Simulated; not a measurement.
# Sb4Th2, r2SCAN: a self-consistent calculation at fixed positions

Program: an electronic-structure code (development build), plane waves with its own PAW datasets. The cell is strained, with displaced atoms. It was generated, and needn't be a real material.

## Input

Lengths are in Å, energies in eV and positions fractional. Keys for the starting density, mixing and convergence are left out.

```yaml
crystal:
  lattice:
    - [4.34712, 0.005888, -0.020549]
    - [0.005888, 4.350935, -0.002281]
    - [-0.043298, -0.004805, 9.26204]
  atoms:
    - { symbol: Sb, position: [0.02674, 0.941142, 0.010736] }
    - { symbol: Sb, position: [0.448068, 0.511445, 0.008448] }
    - { symbol: Th, position: [0.986505, 0.630248, 0.268873] }
    - { symbol: Th, position: [0.480455, 0.974434, 0.726961] }
    - { symbol: Sb, position: [0.977447, 0.503629, 0.623099] }
    - { symbol: Sb, position: [0.515226, 0.071126, 0.362162] }
kpoints:
  mp_grid: { grid: [4, 4, 2], shift: [0.5, 0.0, 0.5] }
magnetization:
  spin_polarized: false
scf:
  occupations: { method: fermi_dirac, width: 0.0935 }
  lower_state_search: "off"
hamiltonian:
  pseudopotentials: { kind: paw }
  xc: r2scan
basis:
  ecutwfc: 500
```

## Result

- Free energy: -52489.3318 eV per cell, -8748.2220 eV per atom (its zero depends on the PAW datasets)
- Energy extrapolated to zero smearing: -52489.3021 eV per cell
- Valence electrons: 84
- k-points at the start of the run: 16
- Spin: not polarised

Electrons near each atom are the smooth valence density's integral over a sphere (radii in Å: Sb 1.40, Th 1.40). The spheres may overlap, only waves up to 11 Å⁻¹ are summed, and the values aren't ionic charges.

| Atom | Electrons |
|---|---|
| Sb 1 | 13.37 |
| Sb 2 | 13.27 |
| Th 3 | 8.63 |
| Th 4 | 8.46 |
| Sb 5 | 13.27 |
| Sb 6 | 13.30 |

Long-wave Fourier components of the smooth valence density, as its integral over the cell times exp(-iG·r), in electrons:

| h k l | d, Å | Re | Im |
|---|---|---|---|
| 0 0 1 | 9.262 | 6.03 | -2.63 |
| 0 0 2 | 4.631 | 7.77 | -3.33 |
| 0 1 0 | 4.351 | 0.13 | 6.23 |
| 1 0 0 | 4.347 | 0.47 | -3.07 |
| 1 0 -1 | 3.949 | -0.76 | -11.0 |
| 0 1 -1 | 3.940 | 0.41 | 12.4 |
| 0 1 1 | 3.937 | 0.31 | 1.43 |
| 1 0 1 | 3.921 | 0.51 | -2.95 |
| 1 0 -2 | 3.184 | 2.25 | 12.2 |
| 0 1 -2 | 3.172 | -7.64 | -14.7 |
| 0 1 2 | 3.169 | 0.89 | 16.6 |
| 1 0 2 | 3.155 | 1.60 | -21.0 |
| 0 0 3 | 3.087 | 34.8 | -1.15 |
| 1 1 0 | 3.079 | -5.79 | 9.33 |

This state isn't known to be the ground state.
